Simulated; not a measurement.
# Mn2F6P2, a composed functional: a self-consistent calculation at fixed positions

Program: an electronic-structure code (development build), plane waves with its own PAW datasets. The cell is a known structure type with other elements put in, at an estimated volume. It was generated, and needn't be a real material.

## Input

Lengths are in Å, energies in eV and positions fractional. Keys for the starting density, mixing and convergence are left out.

```yaml
crystal:
  lattice:
    - [5.35730376, 0.0, 0.0]
    - [-2.67865188, 4.63956414, 0.0]
    - [0.0, -3.09303973, 5.63113338]
  atoms:
    - { symbol: Mn, position: [0.16788, 0.33576, 0.50364] }
    - { symbol: Mn, position: [0.83212, 0.66424, 0.49636] }
    - { symbol: F, position: [0.41104, 0.15724, 0.24522] }
    - { symbol: F, position: [0.08798, 0.49902, 0.24522] }
    - { symbol: F, position: [0.7462, 0.83418, 0.24522] }
    - { symbol: F, position: [0.58896, 0.84276, 0.75478] }
    - { symbol: F, position: [0.91202, 0.50098, 0.75478] }
    - { symbol: F, position: [0.2538, 0.16582, 0.75478] }
    - { symbol: P, position: [0.44516, 0.89032, 0.33548] }
    - { symbol: P, position: [0.55484, 0.10968, 0.66452] }
kpoints:
  mp_grid: { grid: [4, 5, 3], shift: [0.0, 0.0, 0.0] }
magnetization:
  spin_polarized: false
scf:
  occupations: { method: methfessel_paxton, width: 0.0135 }
  lower_state_search: "off"
hamiltonian:
  pseudopotentials: { kind: paw }
  xc: { exchange: { rpw86: 0.6, rpbe: 0.4 }, correlation: lyp }
basis:
  ecutwfc: 420
```

## Result

- Free energy: -14236.7272 eV per cell, -1423.6727 eV per atom (its zero depends on the PAW datasets)
- Energy extrapolated to zero smearing: -14236.7272 eV per cell
- Valence electrons: 82
- k-points at the start of the run: 31
- Spin: not polarised

Electrons near each atom are the smooth valence density's integral over a sphere (radii in Å: Mn 1.40, F 0.96, P 1.39). The spheres may overlap, only waves up to 11 Å⁻¹ are summed, and the values aren't ionic charges.

| Atom | Electrons |
|---|---|
| Mn 1 | 13.96 |
| Mn 2 | 13.96 |
| F 3 | 6.70 |
| F 4 | 6.70 |
| F 5 | 6.70 |
| F 6 | 6.70 |
| F 7 | 6.70 |
| F 8 | 6.70 |
| P 9 | 5.85 |
| P 10 | 5.85 |

Long-wave Fourier components of the smooth valence density, as its integral over the cell times exp(-iG·r), in electrons:

| h k l | d, Å | Re | Im |
|---|---|---|---|
| 0 0 1 | 5.631 | -28.8 | 0.00 |
| 0 1 -1 | 4.474 | 6.33 | 0.00 |
| 1 0 0 | 4.474 | 6.33 | 0.00 |
| 1 -1 0 | 4.474 | 6.33 | 0.00 |
| 1 0 -1 | 4.066 | -7.34 | 0.00 |
| 1 -1 1 | 4.066 | -7.34 | 0.00 |
| 0 1 0 | 4.066 | -7.33 | 0.00 |
| 0 1 -2 | 3.123 | -9.68 | 0.00 |
| 1 0 1 | 3.123 | -9.68 | 0.00 |
| 1 -1 -1 | 3.123 | -9.68 | 0.00 |
| 0 0 2 | 2.816 | -12.0 | 0.00 |
| 0 1 1 | 2.731 | 10.8 | 0.00 |
| 1 0 -2 | 2.731 | 10.8 | 0.00 |
| 1 -1 2 | 2.731 | 10.8 | 0.00 |

This state isn't known to be the ground state.
